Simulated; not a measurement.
# N4Bi4Ca11, r2SCAN: a self-consistent calculation at fixed positions

Program: an electronic-structure code (development build), plane waves with its own PAW datasets. The cell is a crystal's, with a point defect. It was generated, and needn't be a real material.

## Input

Lengths are in Å, energies in eV and positions fractional. Keys for the starting density, mixing and convergence are left out.

```yaml
crystal:
  lattice:
    - [9.704179, -0.074992, 0.139665]
    - [-0.074992, 10.061514, 0.027938]
    - [0.069832, 0.013969, 5.021521]
  atoms:
    - { symbol: "N", position: [0.232984, 0.25583, 0.539863] }
    - { symbol: "N", position: [0.256599, 0.748414, 0.48522] }
    - { symbol: "N", position: [0.762667, 0.245834, 0.505239] }
    - { symbol: "N", position: [0.74529, 0.747741, 0.512182] }
    - { symbol: Bi, position: [0.985551, 0.997509, 0.98947] }
    - { symbol: Bi, position: [0.024359, 0.501777, 0.018436] }
    - { symbol: Bi, position: [0.49346, 0.004067, 0.013692] }
    - { symbol: Bi, position: [0.498877, 0.481357, 0.990047] }
    - { symbol: Ca, position: [0.995414, 0.248214, 0.486333] }
    - { symbol: Ca, position: [0.998486, 0.751779, 0.47677] }
    - { symbol: Ca, position: [0.485412, 0.263461, 0.505091] }
    - { symbol: Ca, position: [0.498907, 0.737029, 0.48395] }
    - { symbol: Ca, position: [0.244403, 0.999533, 0.503007] }
    - { symbol: Ca, position: [0.753746, 0.999901, 0.481618] }
    - { symbol: Ca, position: [0.74274, 0.497223, 0.508381] }
    - { symbol: Ca, position: [0.246471, 0.241849, 0.962513] }
    - { symbol: Ca, position: [0.25844, 0.738158, 0.031865] }
    - { symbol: Ca, position: [0.743652, 0.257475, 0.988288] }
    - { symbol: Ca, position: [0.740536, 0.756276, 0.958527] }
kpoints:
  mp_grid: { grid: [2, 2, 4], shift: [0.0, 0.5, 0.5] }
magnetization:
  spin_polarized: false
scf:
  occupations: { method: fermi_dirac, width: 0.0132 }
  lower_state_search: "off"
hamiltonian:
  pseudopotentials: { kind: paw }
  xc: r2scan
basis:
  ecutwfc: 500
```

## Result

- Free energy: -71239.8739 eV per cell, -3749.4670 eV per atom (its zero depends on the PAW datasets)
- Energy extrapolated to zero smearing: -71239.8695 eV per cell
- Valence electrons: 190
- k-points at the start of the run: 8
- Spin: not polarised

Electrons near each atom are the smooth valence density's integral over a sphere (radii in Å: N 1.02, Bi 1.40, Ca 1.40). The spheres may overlap, only waves up to 11 Å⁻¹ are summed, and the values aren't ionic charges.

| Atom | Electrons |
|---|---|
| N 1 | 4.70 |
| N 2 | 4.67 |
| N 3 | 4.73 |
| N 4 | 4.75 |
| Bi 5 | 13.00 |
| Bi 6 | 12.89 |
| Bi 7 | 12.98 |
| Bi 8 | 12.99 |
| Ca 9 | 8.59 |
| Ca 10 | 8.45 |
| Ca 11 | 8.44 |
| Ca 12 | 8.51 |
| Ca 13 | 8.44 |
| Ca 14 | 8.45 |
| Ca 15 | 8.45 |
| Ca 16 | 8.60 |
| Ca 17 | 8.49 |
| Ca 18 | 8.46 |
| Ca 19 | 8.52 |

Long-wave Fourier components of the smooth valence density, as its integral over the cell times exp(-iG·r), in electrons:

| h k l | d, Å | Re | Im |
|---|---|---|---|
| 0 1 0 | 10.060 | 7.52 | -1.79 |
| 1 0 0 | 9.700 | -0.69 | 7.07 |
| 1 -1 0 | 7.037 | 3.03 | -5.45 |
| 1 1 0 | 6.930 | 2.19 | -5.18 |
| 0 2 0 | 5.030 | -9.94 | 1.91 |
| 0 0 1 | 5.020 | 4.80 | 0.57 |
| 2 0 0 | 4.850 | 4.35 | -0.26 |
| 1 0 1 | 4.511 | -3.34 | -9.39 |
| 0 1 1 | 4.502 | -1.43 | -1.88 |
| 1 -2 0 | 4.494 | 3.02 | 8.37 |
| 0 1 -1 | 4.481 | -10.7 | -0.90 |
| 1 2 0 | 4.438 | -2.34 | 4.39 |
| 1 0 -1 | 4.408 | -0.12 | -6.53 |
| 2 -1 0 | 4.395 | -7.77 | 7.55 |

This state isn't known to be the ground state.
